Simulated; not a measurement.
# Cl6Bi2Ag2, PBE: a self-consistent calculation at fixed positions

Program: an electronic-structure code (development build), plane waves with its own PAW datasets. The cell is a known structure type with other elements put in, then strained and with its atoms displaced. It was generated, and needn't be a real material.

## Input

Lengths are in Å, energies in eV and positions fractional. Keys for the starting density, mixing and convergence are left out.

```yaml
crystal:
  lattice:
    - [0.099089, 6.93424, -0.270489]
    - [7.328674, 0.099089, -0.075421]
    - [3.770398, 3.719354, -5.427876]
  atoms:
    - { symbol: Cl, position: [0.239486, 0.252286, 0.962788] }
    - { symbol: Cl, position: [0.204929, 0.791314, 0.029576] }
    - { symbol: Cl, position: [0.843797, 0.812713, 0.952117] }
    - { symbol: Cl, position: [0.747753, 0.218154, 0.999882] }
    - { symbol: Bi, position: [0.752015, 0.215285, 0.519789] }
    - { symbol: Bi, position: [0.298765, 0.769845, 0.452505] }
    - { symbol: Ag, position: [0.523479, 0.51964, 0.9766] }
    - { symbol: Ag, position: [0.997646, 0.020248, 0.982563] }
    - { symbol: Cl, position: [0.305972, 0.32309, 0.390286] }
    - { symbol: Cl, position: [0.683834, 0.68175, 0.599973] }
kpoints:
  mp_grid: { grid: [3, 3, 4], shift: [0.0, 0.5, 0.5] }
magnetization:
  spin_polarized: false
scf:
  occupations: { method: fermi_dirac, width: 0.0248 }
  lower_state_search: "off"
hamiltonian:
  pseudopotentials: { kind: paw }
  xc: pbe
basis:
  ecutwfc: 420
```

## Result

- Free energy: -46449.0835 eV per cell, -4644.9083 eV per atom (its zero depends on the PAW datasets)
- Energy extrapolated to zero smearing: -46449.0747 eV per cell
- Valence electrons: 110
- k-points at the start of the run: 18
- Spin: not polarised

Electrons near each atom are the smooth valence density's integral over a sphere (radii in Å: Cl 1.28, Bi 1.40, Ag 1.40). The spheres may overlap, only waves up to 11 Å⁻¹ are summed, and the values aren't ionic charges.

| Atom | Electrons |
|---|---|
| Cl 1 | 6.21 |
| Cl 2 | 6.27 |
| Cl 3 | 6.41 |
| Cl 4 | 6.28 |
| Bi 5 | 12.47 |
| Bi 6 | 12.47 |
| Ag 7 | 18.58 |
| Ag 8 | 18.76 |
| Cl 9 | 6.29 |
| Cl 10 | 6.47 |

Long-wave Fourier components of the smooth valence density, as its integral over the cell times exp(-iG·r), in electrons:

| h k l | d, Å | Re | Im |
|---|---|---|---|
| 0 1 1 | 6.061 | 3.97 | -0.94 |
| 1 0 1 | 5.990 | -1.07 | 2.01 |
| 0 1 0 | 5.951 | 3.89 | -0.32 |
| 1 0 0 | 5.579 | -2.54 | 2.36 |
| 0 0 1 | 5.242 | 22.7 | 3.85 |
| 1 1 1 | 5.097 | 21.6 | 1.26 |
| 1 -1 0 | 4.964 | 21.5 | 4.61 |
| 1 1 2 | 3.790 | 40.2 | 1.25 |
| 1 -1 1 | 3.683 | 39.4 | 3.71 |
| 0 2 1 | 3.663 | 39.2 | 2.15 |
| 1 1 0 | 3.533 | 40.4 | -3.00 |
| 1 -1 -1 | 3.531 | 38.1 | -11.9 |
| 2 0 1 | 3.458 | 38.2 | -3.40 |
| 1 0 2 | 3.221 | 12.0 | 2.26 |

This state isn't known to be the ground state.
